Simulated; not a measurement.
# Zr4N4Br4, a composed functional: a self-consistent calculation at fixed positions

Program: an electronic-structure code (development build), plane waves with its own PAW datasets. The cell is strained, with displaced atoms. It was generated, and needn't be a real material.

## Input

Lengths are in Å, energies in eV and positions fractional. Keys for the starting density, mixing and convergence are left out.

```yaml
crystal:
  lattice:
    - [3.986836, 3.555, 0.057336]
    - [-4.279344, 3.891209, 0.098822]
    - [-0.043849, 0.189713, 8.343085]
  atoms:
    - { symbol: Zr, position: [0.242902, 0.249108, 0.096241] }
    - { symbol: Zr, position: [0.740285, 0.753767, 0.096175] }
    - { symbol: Zr, position: [0.754683, 0.255203, 0.901873] }
    - { symbol: Zr, position: [0.252549, 0.75683, 0.908543] }
    - { symbol: "N", position: [0.004024, 0.999166, 0.961643] }
    - { symbol: "N", position: [0.496328, 0.491793, 0.968525] }
    - { symbol: "N", position: [0.492744, 0.006904, 0.03243] }
    - { symbol: "N", position: [0.999968, 0.492138, 0.035932] }
    - { symbol: Br, position: [0.004028, 0.997409, 0.353537] }
    - { symbol: Br, position: [0.504239, 0.509275, 0.349063] }
    - { symbol: Br, position: [0.500491, 0.003826, 0.64852] }
    - { symbol: Br, position: [0.003249, 0.503358, 0.649878] }
kpoints:
  mp_grid: { grid: [4, 3, 2], shift: [0.5, 0.5, 0.0] }
magnetization:
  spin_polarized: false
scf:
  occupations: { method: fermi_dirac }
  lower_state_search: "off"
hamiltonian:
  pseudopotentials: { kind: paw }
  xc: { exchange: rpw86, correlation: lda }
basis:
  ecutwfc: 420
```

## Result

- Free energy: -30101.1176 eV per cell, -2508.4265 eV per atom (its zero depends on the PAW datasets)
- Energy extrapolated to zero smearing: -30101.1176 eV per cell
- Valence electrons: 96
- k-points at the start of the run: 12
- Spin: not polarised

Electrons near each atom are the smooth valence density's integral over a sphere (radii in Å: Zr 1.40, N 1.02, Br 1.40). The spheres may overlap, only waves up to 11 Å⁻¹ are summed, and the values aren't ionic charges.

| Atom | Electrons |
|---|---|
| Zr 1 | 10.34 |
| Zr 2 | 10.17 |
| Zr 3 | 10.25 |
| Zr 4 | 10.27 |
| N 5 | 5.11 |
| N 6 | 5.10 |
| N 7 | 5.13 |
| N 8 | 5.10 |
| Br 9 | 6.12 |
| Br 10 | 6.13 |
| Br 11 | 6.12 |
| Br 12 | 6.12 |

Long-wave Fourier components of the smooth valence density, as its integral over the cell times exp(-iG·r), in electrons:

| h k l | d, Å | Re | Im |
|---|---|---|---|
| 0 0 1 | 8.337 | 38.9 | -0.08 |
| 0 1 0 | 5.749 | 0.38 | -0.27 |
| 1 0 0 | 5.311 | -0.02 | -0.53 |
| 0 1 1 | 4.821 | 0.67 | -0.39 |
| 0 1 -1 | 4.649 | -0.43 | -0.87 |
| 1 0 1 | 4.533 | -0.37 | -0.24 |
| 1 0 -1 | 4.428 | 0.05 | -0.90 |
| 0 0 2 | 4.168 | 21.7 | -0.04 |
| 1 -1 0 | 4.123 | -0.02 | 0.18 |
| 1 1 0 | 3.711 | -0.03 | -1.66 |
| 1 -1 -1 | 3.707 | -0.79 | 25.6 |
| 1 -1 1 | 3.685 | 0.58 | -25.0 |
| 1 1 1 | 3.446 | -0.43 | 5.69 |
| 0 1 2 | 3.439 | 0.14 | 0.33 |

This state isn't known to be the ground state.
